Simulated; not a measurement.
# Sr2Mo8P6, a composed functional: a self-consistent calculation at fixed positions

Program: an electronic-structure code (development build), plane waves with its own PAW datasets. The cell is a known structure type with other elements put in, at an estimated volume. It was generated, and needn't be a real material.

## Input

Lengths are in Å, energies in eV and positions fractional. Keys for the starting density, mixing and convergence are left out.

```yaml
crystal:
  lattice:
    - [5.980249, 0.0, 0.0]
    - [0.0, 5.980249, 0.0]
    - [0.0, 0.0, 7.5971]
  atoms:
    - { symbol: Sr, position: [0.25, 0.25, 0.02013] }
    - { symbol: Sr, position: [0.75, 0.75, 0.97987] }
    - { symbol: Mo, position: [0.48269, 0.01731, 0.67259] }
    - { symbol: Mo, position: [0.48269, 0.48269, 0.67259] }
    - { symbol: Mo, position: [0.01731, 0.48269, 0.67259] }
    - { symbol: Mo, position: [0.01731, 0.01731, 0.67259] }
    - { symbol: Mo, position: [0.98269, 0.98269, 0.32741] }
    - { symbol: Mo, position: [0.98269, 0.51731, 0.32741] }
    - { symbol: Mo, position: [0.51731, 0.51731, 0.32741] }
    - { symbol: Mo, position: [0.51731, 0.98269, 0.32741] }
    - { symbol: P, position: [0.75, 0.25, 0.8466] }
    - { symbol: P, position: [0.25, 0.75, 0.8466] }
    - { symbol: P, position: [0.25, 0.75, 0.1534] }
    - { symbol: P, position: [0.75, 0.25, 0.1534] }
    - { symbol: P, position: [0.25, 0.25, 0.4756] }
    - { symbol: P, position: [0.75, 0.75, 0.5244] }
kpoints:
  mp_grid: { grid: [3, 3, 3], shift: [0.0, 0.0, 0.5] }
magnetization:
  spin_polarized: false
scf:
  occupations: { method: fermi_dirac }
  lower_state_search: "off"
hamiltonian:
  pseudopotentials: { kind: paw }
  xc: { exchange: r2scan, correlation: pbe }
basis:
  ecutwfc: 500
```

## Result

- Free energy: -51405.8822 eV per cell, -3212.8676 eV per atom (its zero depends on the PAW datasets)
- Energy extrapolated to zero smearing: -51405.6506 eV per cell
- Valence electrons: 162
- k-points at the start of the run: 6
- Spin: not polarised

Electrons near each atom are the smooth valence density's integral over a sphere (radii in Å: Sr 1.40, Mo 1.40, P 1.39). The spheres may overlap, only waves up to 11 Å⁻¹ are summed, and the values aren't ionic charges.

| Atom | Electrons |
|---|---|
| Sr 1 | 8.19 |
| Sr 2 | 8.19 |
| Mo 3 | 12.89 |
| Mo 4 | 12.89 |
| Mo 5 | 12.89 |
| Mo 6 | 12.89 |
| Mo 7 | 12.89 |
| Mo 8 | 12.89 |
| Mo 9 | 12.89 |
| Mo 10 | 12.89 |
| P 11 | 5.03 |
| P 12 | 5.03 |
| P 13 | 5.03 |
| P 14 | 5.03 |
| P 15 | 5.41 |
| P 16 | 5.41 |

Long-wave Fourier components of the smooth valence density, as its integral over the cell times exp(-iG·r), in electrons:

| h k l | d, Å | Re | Im |
|---|---|---|---|
| 0 0 1 | 7.597 | -28.9 | 0.00 |
| 0 1 1 | 4.699 | 5.62 | 0.00 |
| 0 1 -1 | 4.699 | -5.62 | 0.00 |
| 1 0 1 | 4.699 | 5.62 | 0.00 |
| 1 0 -1 | 4.699 | -5.62 | 0.00 |
| 1 1 0 | 4.229 | -7.92 | 0.00 |
| 1 -1 0 | 4.229 | 7.92 | 0.00 |
| 0 0 2 | 3.799 | -30.2 | 0.00 |
| 1 1 1 | 3.695 | -0.10 | 0.00 |
| 1 1 -1 | 3.695 | -0.10 | 0.00 |
| 1 -1 1 | 3.695 | 0.10 | 0.00 |
| 1 -1 -1 | 3.695 | 0.10 | 0.00 |
| 0 1 2 | 3.206 | -7.31 | 0.00 |
| 0 1 -2 | 3.206 | 7.31 | 0.00 |

This state isn't known to be the ground state.
